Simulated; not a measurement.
# O12Hf2Fe2, r2SCAN: a self-consistent calculation at fixed positions

Program: an electronic-structure code (development build), plane waves with its own PAW datasets. The cell is a known structure type with other elements put in, at an estimated volume. It was generated, and needn't be a real material.

## Input

Lengths are in Å, energies in eV and positions fractional. Keys for the starting density, mixing and convergence are left out.

```yaml
crystal:
  lattice:
    - [2.359397, 4.086593, 0.0]
    - [-2.359397, 4.086593, 0.0]
    - [0.0, 0.0, 8.859209]
  atoms:
    - { symbol: O, position: [0.3358, 0.9756, 0.6303] }
    - { symbol: O, position: [0.6886, 0.3358, 0.6303] }
    - { symbol: O, position: [0.9756, 0.6886, 0.6303] }
    - { symbol: O, position: [0.6886, 0.9756, 0.8697] }
    - { symbol: O, position: [0.9756, 0.3358, 0.8697] }
    - { symbol: O, position: [0.3358, 0.6886, 0.8697] }
    - { symbol: O, position: [0.6642, 0.0244, 0.3697] }
    - { symbol: O, position: [0.3114, 0.6642, 0.3697] }
    - { symbol: O, position: [0.0244, 0.3114, 0.3697] }
    - { symbol: O, position: [0.3114, 0.0244, 0.1303] }
    - { symbol: O, position: [0.0244, 0.6642, 0.1303] }
    - { symbol: O, position: [0.6642, 0.3114, 0.1303] }
    - { symbol: Hf, position: [0.6667, 0.6666, 0.75] }
    - { symbol: Hf, position: [0.3333, 0.3334, 0.25] }
    - { symbol: Fe, position: [0.0, 0.0, 0.75] }
    - { symbol: Fe, position: [0.0, 0.0, 0.25] }
kpoints:
  mp_grid: { grid: [5, 5, 2], shift: [0.0, 0.0, 0.5] }
magnetization:
  spin_polarized: false
scf:
  occupations: { method: fermi_dirac, width: 0.0145 }
  lower_state_search: "off"
hamiltonian:
  pseudopotentials: { kind: paw }
  xc: r2scan
basis:
  ecutwfc: 500
```

## Result

- Free energy: -47238.3540 eV per cell, -2952.3971 eV per atom (its zero depends on the PAW datasets)
- Energy extrapolated to zero smearing: -47238.3509 eV per cell
- Valence electrons: 156
- k-points at the start of the run: 15
- Spin: not polarised

Electrons near each atom are the smooth valence density's integral over a sphere (radii in Å: O 0.95, Hf 1.40, Fe 1.40). The spheres may overlap, only waves up to 11 Å⁻¹ are summed, and the values aren't ionic charges.

| Atom | Electrons |
|---|---|
| O 1 | 5.66 |
| O 2 | 5.66 |
| O 3 | 5.66 |
| O 4 | 5.66 |
| O 5 | 5.66 |
| O 6 | 5.66 |
| O 7 | 5.66 |
| O 8 | 5.66 |
| O 9 | 5.66 |
| O 10 | 5.66 |
| O 11 | 5.66 |
| O 12 | 5.66 |
| Hf 13 | 26.55 |
| Hf 14 | 26.55 |
| Fe 15 | 17.50 |
| Fe 16 | 17.50 |

Long-wave Fourier components of the smooth valence density, as its integral over the cell times exp(-iG·r), in electrons:

| h k l | d, Å | Re | Im |
|---|---|---|---|
| 0 0 2 | 4.430 | -72.6 | 0.00 |
| 0 1 0 | 4.087 | 7.19 | 0.00 |
| 1 0 0 | 4.087 | 7.21 | 0.00 |
| 1 1 0 | 4.087 | 7.21 | 0.00 |
| 0 1 1 | 3.711 | -37.0 | 0.00 |
| 0 1 -1 | 3.711 | 37.0 | 0.00 |
| 1 0 1 | 3.711 | -37.0 | 0.00 |
| 1 0 -1 | 3.711 | 37.0 | 0.00 |
| 1 1 1 | 3.711 | 37.0 | 0.00 |
| 1 1 -1 | 3.711 | -37.0 | 0.00 |
| 0 1 2 | 3.004 | -4.99 | 0.00 |
| 0 1 -2 | 3.004 | -4.99 | 0.00 |
| 1 0 2 | 3.004 | -5.01 | 0.00 |
| 1 0 -2 | 3.004 | -5.01 | 0.00 |

This state isn't known to be the ground state.
